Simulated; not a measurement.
# Ca4Pb2Zn10, PBE: a self-consistent calculation at fixed positions

Program: an electronic-structure code (development build), plane waves with its own PAW datasets. The cell is a known structure type with other elements put in, at an estimated volume. It was generated, and needn't be a real material.

## Input

Lengths are in Å, energies in eV and positions fractional. Keys for the starting density, mixing and convergence are left out.

```yaml
crystal:
  lattice:
    - [4.445894, 0.0, 0.0]
    - [2.222947, -8.249133, 0.0]
    - [0.0, 0.0, -9.020812]
  atoms:
    - { symbol: Ca, position: [0.79491, 0.41018, 0.75] }
    - { symbol: Ca, position: [0.20509, 0.58982, 0.25] }
    - { symbol: Ca, position: [0.0, 0.0, 0.0] }
    - { symbol: Ca, position: [0.0, 0.0, 0.5] }
    - { symbol: Pb, position: [0.44513, 0.10974, 0.75] }
    - { symbol: Pb, position: [0.55487, 0.89026, 0.25] }
    - { symbol: Zn, position: [0.18485, 0.6303, 0.89097] }
    - { symbol: Zn, position: [0.81515, 0.3697, 0.39097] }
    - { symbol: Zn, position: [0.81515, 0.3697, 0.10903] }
    - { symbol: Zn, position: [0.18485, 0.6303, 0.60903] }
    - { symbol: Zn, position: [0.34224, 0.31552, 0.98537] }
    - { symbol: Zn, position: [0.65776, 0.68448, 0.48537] }
    - { symbol: Zn, position: [0.65776, 0.68448, 0.01463] }
    - { symbol: Zn, position: [0.34224, 0.31552, 0.51463] }
    - { symbol: Zn, position: [0.60612, 0.78776, 0.75] }
    - { symbol: Zn, position: [0.39388, 0.21224, 0.25] }
kpoints:
  mp_grid: { grid: [4, 3, 2], shift: [0.0, 0.0, 0.5] }
magnetization:
  spin_polarized: false
scf:
  occupations: { method: fermi_dirac }
  lower_state_search: "off"
hamiltonian:
  pseudopotentials: { kind: paw }
  xc: pbe
basis:
  ecutwfc: 420
```

## Result

- Free energy: -64274.8259 eV per cell, -4017.1766 eV per atom (its zero depends on the PAW datasets)
- Energy extrapolated to zero smearing: -64274.6765 eV per cell
- Valence electrons: 188
- k-points at the start of the run: 7
- Spin: not polarised

Electrons near each atom are the smooth valence density's integral over a sphere (radii in Å: Ca 1.40, Pb 1.40, Zn 1.40). The spheres may overlap, only waves up to 11 Å⁻¹ are summed, and the values aren't ionic charges.

| Atom | Electrons |
|---|---|
| Ca 1 | 8.54 |
| Ca 2 | 8.54 |
| Ca 3 | 8.40 |
| Ca 4 | 8.40 |
| Pb 5 | 12.24 |
| Pb 6 | 12.24 |
| Zn 7 | 11.34 |
| Zn 8 | 11.34 |
| Zn 9 | 11.34 |
| Zn 10 | 11.34 |
| Zn 11 | 11.38 |
| Zn 12 | 11.38 |
| Zn 13 | 11.38 |
| Zn 14 | 11.38 |
| Zn 15 | 11.27 |
| Zn 16 | 11.27 |

Long-wave Fourier components of the smooth valence density, as its integral over the cell times exp(-iG·r), in electrons:

| h k l | d, Å | Re | Im |
|---|---|---|---|
| 0 1 0 | 8.249 | -21.5 | 0.00 |
| 0 1 1 | 6.088 | -13.5 | 0.00 |
| 0 1 -1 | 6.088 | 13.5 | 0.00 |
| 0 0 2 | 4.510 | 6.68 | 0.00 |
| 1 0 0 | 4.293 | -22.2 | 0.00 |
| 1 1 0 | 4.293 | -22.1 | 0.00 |
| 0 2 0 | 4.125 | -22.9 | 0.00 |
| 0 1 2 | 3.958 | -14.5 | 0.00 |
| 0 1 -2 | 3.958 | -14.5 | 0.00 |
| 1 0 1 | 3.876 | 6.68 | 0.00 |
| 1 0 -1 | 3.876 | -6.68 | 0.00 |
| 1 1 1 | 3.876 | -6.68 | 0.00 |
| 1 1 -1 | 3.876 | 6.68 | 0.00 |
| 0 2 1 | 3.751 | 18.8 | 0.00 |

This state isn't known to be the ground state.
